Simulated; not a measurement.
# Cd2Sb2Zn2Bi, a composed functional: a self-consistent calculation at fixed positions

Program: an electronic-structure code (development build), plane waves with its own PAW datasets. The cell is a crystal's, with a point defect. It was generated, and needn't be a real material.

## Input

Lengths are in Å, energies in eV and positions fractional. Keys for the starting density, mixing and convergence are left out.

```yaml
crystal:
  lattice:
    - [-3.130368, -0.150004, 3.322987]
    - [3.231402, -0.162262, 3.424021]
    - [-0.012258, 6.542082, -0.312266]
  atoms:
    - { symbol: Cd, position: [0.010952, 0.004289, 0.499508] }
    - { symbol: Cd, position: [0.500535, 0.502291, 0.001091] }
    - { symbol: Sb, position: [0.996363, 0.008774, 0.989699] }
    - { symbol: Sb, position: [0.501326, 0.504178, 0.49306] }
    - { symbol: Zn, position: [0.98704, 0.500347, 0.244457] }
    - { symbol: Zn, position: [0.510561, 0.999223, 0.747102] }
    - { symbol: Bi, position: [0.529732, 0.9573, 0.351587] }
kpoints:
  mp_grid: { grid: [4, 4, 3], shift: [0.0, 0.5, 0.5] }
magnetization:
  spin_polarized: false
scf:
  occupations: { method: fermi_dirac }
  lower_state_search: "off"
hamiltonian:
  pseudopotentials: { kind: paw }
  xc:
    exchange: { pbe: { weight: 1.0, kappa: 1.064, mu: 0.1821 } }
    correlation: { pbe: { weight: 1.0, beta: 0.0449 } }
basis:
  ecutwfc: 420
```

## Result

- Free energy: -48370.1008 eV per cell, -6910.0144 eV per atom (its zero depends on the PAW datasets)
- Energy extrapolated to zero smearing: -48370.0552 eV per cell
- Valence electrons: 109
- k-points at the start of the run: 24
- Spin: not polarised

Electrons near each atom are the smooth valence density's integral over a sphere (radii in Å: Cd 1.40, Sb 1.40, Zn 1.40, Bi 1.40). The spheres may overlap, only waves up to 11 Å⁻¹ are summed, and the values aren't ionic charges.

| Atom | Electrons |
|---|---|
| Cd 1 | 19.22 |
| Cd 2 | 18.82 |
| Sb 3 | 13.15 |
| Sb 4 | 13.52 |
| Zn 5 | 11.40 |
| Zn 6 | 11.49 |
| Bi 7 | 13.56 |

Long-wave Fourier components of the smooth valence density, as its integral over the cell times exp(-iG·r), in electrons:

| h k l | d, Å | Re | Im |
|---|---|---|---|
| 0 0 1 | 6.521 | -7.38 | -10.2 |
| 0 1 0 | 4.692 | 10.7 | 2.49 |
| 1 0 0 | 4.551 | -10.8 | 2.80 |
| 0 1 -1 | 3.935 | -18.2 | -14.4 |
| 1 0 -1 | 3.846 | -5.07 | 10.1 |
| 0 1 1 | 3.694 | -13.6 | 10.7 |
| 1 0 1 | 3.627 | -2.09 | -9.67 |
| 1 1 0 | 3.361 | 21.5 | -3.15 |
| 0 0 2 | 3.260 | 27.1 | 9.22 |
| 1 -1 0 | 3.180 | 21.6 | 4.04 |
| 1 1 -1 | 3.108 | 6.54 | -5.16 |
| 1 1 1 | 2.880 | 2.73 | 7.41 |
| 1 -1 1 | 2.860 | 5.18 | 4.60 |
| 1 -1 -1 | 2.856 | 2.53 | -6.25 |

This state isn't known to be the ground state.
